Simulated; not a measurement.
# Pb3I6, PBE: a self-consistent calculation at fixed positions

Program: an electronic-structure code (development build), plane waves with its own PAW datasets. The cell is strained, with displaced atoms. It was generated, and needn't be a real material.

## Input

Lengths are in Å, energies in eV and positions fractional. Keys for the starting density, mixing and convergence are left out.

```yaml
crystal:
  lattice:
    - [4.574057, -0.046902, 0.011328]
    - [-2.327647, 3.992404, 0.018198]
    - [0.052044, 0.12659, 21.039371]
  atoms:
    - { symbol: Pb, position: [0.963374, 0.992644, 0.995373] }
    - { symbol: Pb, position: [0.003608, 0.965161, 0.338547] }
    - { symbol: Pb, position: [0.66105, 0.313466, 0.668875] }
    - { symbol: I, position: [0.983893, 0.040149, 0.583609] }
    - { symbol: I, position: [0.371561, 0.650021, 0.089419] }
    - { symbol: I, position: [0.683922, 0.359047, 0.915144] }
    - { symbol: I, position: [0.360525, 0.661099, 0.756278] }
    - { symbol: I, position: [0.668896, 0.305555, 0.240171] }
    - { symbol: I, position: [0.360208, 0.689989, 0.41758] }
kpoints:
  mp_grid: { grid: [5, 5, 1], shift: [0.5, 0.5, 0.0] }
magnetization:
  spin_polarized: false
scf:
  occupations: { method: fermi_dirac }
  lower_state_search: "off"
hamiltonian:
  pseudopotentials: { kind: paw }
  xc: pbe
basis:
  ecutwfc: 420
```

## Result

- Free energy: -80802.1103 eV per cell, -8978.0123 eV per atom (its zero depends on the PAW datasets)
- Energy extrapolated to zero smearing: -80802.1103 eV per cell
- Valence electrons: 144
- k-points at the start of the run: 13
- Spin: not polarised

Electrons near each atom are the smooth valence density's integral over a sphere (radii in Å: Pb 1.40, I 1.40). The spheres may overlap, only waves up to 11 Å⁻¹ are summed, and the values aren't ionic charges.

| Atom | Electrons |
|---|---|
| Pb 1 | 11.87 |
| Pb 2 | 11.85 |
| Pb 3 | 11.86 |
| I 4 | 15.10 |
| I 5 | 15.07 |
| I 6 | 15.11 |
| I 7 | 15.08 |
| I 8 | 15.05 |
| I 9 | 15.12 |

Long-wave Fourier components of the smooth valence density, as its integral over the cell times exp(-iG·r), in electrons:

| h k l | d, Å | Re | Im |
|---|---|---|---|
| 0 0 1 | 21.038 | 1.05 | 0.42 |
| 0 0 2 | 10.519 | -0.69 | 0.04 |
| 0 0 3 | 7.013 | 29.1 | -0.67 |
| 0 0 4 | 5.260 | -3.30 | 4.67 |
| 0 0 5 | 4.208 | 5.65 | 4.01 |
| 1 -1 0 | 3.998 | -1.15 | 10.5 |
| 0 1 0 | 3.968 | -3.60 | 1.53 |
| 1 -1 -1 | 3.929 | -4.10 | -4.97 |
| 1 0 0 | 3.928 | -9.53 | 5.20 |
| 1 -1 1 | 3.927 | -6.18 | -6.66 |
| 0 1 1 | 3.908 | -8.86 | -8.60 |
| 0 1 -1 | 3.891 | -17.9 | 0.99 |
| 1 0 1 | 3.868 | -12.0 | 6.16 |
| 1 0 -1 | 3.854 | -6.55 | 9.60 |

This state isn't known to be the ground state.
